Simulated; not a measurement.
# Na2Eu2As2S8, PBE: a self-consistent calculation at fixed positions

Program: an electronic-structure code (development build), plane waves with its own PAW datasets. The cell is strained, with displaced atoms. It was generated, and needn't be a real material.

## Input

Lengths are in Å, energies in eV and positions fractional. Keys for the starting density, mixing and convergence are left out.

```yaml
crystal:
  lattice:
    - [-10.237015, 0.023108, 0.02235]
    - [0.003953, -5.068305, 3.449899]
    - [-0.019071, 5.062632, 3.441544]
  atoms:
    - { symbol: Na, position: [0.752231, 0.784145, 0.416343] }
    - { symbol: Na, position: [0.244467, 0.407542, 0.775657] }
    - { symbol: Eu, position: [0.502288, 0.023135, 0.030456] }
    - { symbol: Eu, position: [0.003583, 0.041615, 0.050183] }
    - { symbol: As, position: [0.247786, 0.785247, 0.357662] }
    - { symbol: As, position: [0.750161, 0.349346, 0.784484] }
    - { symbol: S, position: [0.42879, 0.602722, 0.167579] }
    - { symbol: S, position: [0.564066, 0.168224, 0.586158] }
    - { symbol: S, position: [0.070686, 0.598031, 0.175992] }
    - { symbol: S, position: [0.928513, 0.175598, 0.595942] }
    - { symbol: S, position: [0.24989, 0.852025, 0.725554] }
    - { symbol: S, position: [0.75795, 0.727251, 0.869914] }
    - { symbol: S, position: [0.747455, 0.307137, 0.12948] }
    - { symbol: S, position: [0.253038, 0.114498, 0.308757] }
kpoints:
  mp_grid: { grid: [2, 3, 3], shift: [0.5, 0.0, 0.5] }
magnetization:
  spin_polarized: false
scf:
  occupations: { method: fermi_dirac }
  lower_state_search: "off"
hamiltonian:
  pseudopotentials: { kind: paw }
  xc: pbe
basis:
  ecutwfc: 420
```

## Result

- Free energy: -37433.9446 eV per cell, -2673.8532 eV per atom (its zero depends on the PAW datasets)
- Energy extrapolated to zero smearing: -37433.0250 eV per cell
- Valence electrons: 130
- k-points at the start of the run: 9
- Spin: not polarised

Electrons near each atom are the smooth valence density's integral over a sphere (radii in Å: Na 1.40, Eu 1.40, As 1.40, S 1.32). The spheres may overlap, only waves up to 11 Å⁻¹ are summed, and the values aren't ionic charges.

| Atom | Electrons |
|---|---|
| Na 1 | 8.23 |
| Na 2 | 8.24 |
| Eu 3 | 14.61 |
| Eu 4 | 14.62 |
| As 5 | 14.59 |
| As 6 | 14.42 |
| S 7 | 5.29 |
| S 8 | 5.24 |
| S 9 | 5.31 |
| S 10 | 5.32 |
| S 11 | 5.41 |
| S 12 | 5.38 |
| S 13 | 5.36 |
| S 14 | 5.44 |

Long-wave Fourier components of the smooth valence density, as its integral over the cell times exp(-iG·r), in electrons:

| h k l | d, Å | Re | Im |
|---|---|---|---|
| 1 0 0 | 10.237 | 0.60 | -0.31 |
| 0 1 0 | 5.702 | 18.4 | -1.91 |
| 0 0 1 | 5.694 | 16.4 | -3.53 |
| 2 0 0 | 5.118 | -20.6 | -0.85 |
| 0 1 -1 | 5.065 | -13.4 | 1.79 |
| 1 0 1 | 4.989 | -16.1 | 4.82 |
| 1 1 0 | 4.984 | 15.6 | -6.51 |
| 1 -1 0 | 4.979 | -17.3 | -4.24 |
| 1 0 -1 | 4.963 | 15.3 | 7.05 |
| 1 -1 1 | 4.548 | 0.54 | 0.07 |
| 1 1 -1 | 4.532 | -0.81 | -0.10 |
| 2 0 1 | 3.818 | 26.4 | -13.9 |
| 2 1 0 | 3.811 | 25.9 | -12.2 |
| 2 -1 0 | 3.807 | 27.0 | 11.5 |

This state isn't known to be the ground state.
